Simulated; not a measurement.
# SrCuO3, HSE06: a self-consistent calculation at fixed positions

Program: an electronic-structure code (development build), plane waves with its own PAW datasets. The cell is a known structure type with other elements put in, at an estimated volume. It was generated, and needn't be a real material.

## Input

Lengths are in Å, energies in eV and positions fractional. Keys for the starting density, mixing and convergence are left out.

```yaml
crystal:
  lattice:
    - [3.837538, 0.0, 0.0]
    - [0.0, 3.837538, 0.0]
    - [0.0, 0.0, 3.837538]
  atoms:
    - { symbol: Sr, position: [0.5, 0.5, 0.5], spin: 0.0 }
    - { symbol: Cu, position: [0.0, 0.0, 0.0], spin: 1.0 }
    - { symbol: O, position: [0.5, 0.0, 0.0], spin: 0.0 }
    - { symbol: O, position: [0.0, 0.5, 0.0], spin: 0.0 }
    - { symbol: O, position: [0.0, 0.0, 0.5], spin: 0.0 }
kpoints:
  mp_grid: { grid: [5, 5, 5], shift: [0, 0, 0] }
magnetization:
  spin_polarized: true
scf:
  occupations: { method: methfessel_paxton, width: 0.0106 }
hamiltonian:
  pseudopotentials: { kind: paw }
  xc: hse06
basis:
  ecutwfc: 420
```

## Result

- Free energy: -11870.5742 eV per cell, -2374.1148 eV per atom (its zero depends on the PAW datasets)
- Energy extrapolated to zero smearing: -11870.5742 eV per cell
- Valence electrons: 47
- k-points at the start of the run: 10
- Spin: collinear, with every site's spin moment under 0.01 μB

Electrons near each atom are the smooth valence density's integral over a sphere (radii in Å: Sr 1.40, Cu 1.40, O 0.95). The spheres may overlap, only waves up to 11 Å⁻¹ are summed, and the values aren't ionic charges.

| Atom | Electrons |
|---|---|
| Sr 1 | 7.97 |
| Cu 2 | 19.72 |
| O 3 | 5.63 |
| O 4 | 5.63 |
| O 5 | 5.63 |

Long-wave Fourier components of the smooth valence density, as its integral over the cell times exp(-iG·r), in electrons:

| h k l | d, Å | Re | Im |
|---|---|---|---|
| 0 0 1 | 3.837 | 14.7 | 0.00 |
| 0 1 0 | 3.837 | 14.7 | 0.00 |
| 1 0 0 | 3.837 | 14.7 | 0.00 |
| 0 1 1 | 2.713 | 13.5 | 0.00 |
| 0 1 -1 | 2.713 | 13.5 | 0.00 |
| 1 0 1 | 2.713 | 13.5 | 0.00 |
| 1 0 -1 | 2.713 | 13.5 | 0.00 |
| 1 1 0 | 2.713 | 13.5 | 0.00 |
| 1 -1 0 | 2.713 | 13.5 | 0.00 |
| 1 1 1 | 2.216 | -1.00 | 0.00 |
| 1 1 -1 | 2.216 | -1.00 | 0.00 |
| 1 -1 1 | 2.216 | -1.00 | 0.00 |
| 1 -1 -1 | 2.216 | -1.00 | 0.00 |
| 0 0 2 | 1.919 | 21.4 | 0.00 |

This state isn't known to be the ground state.
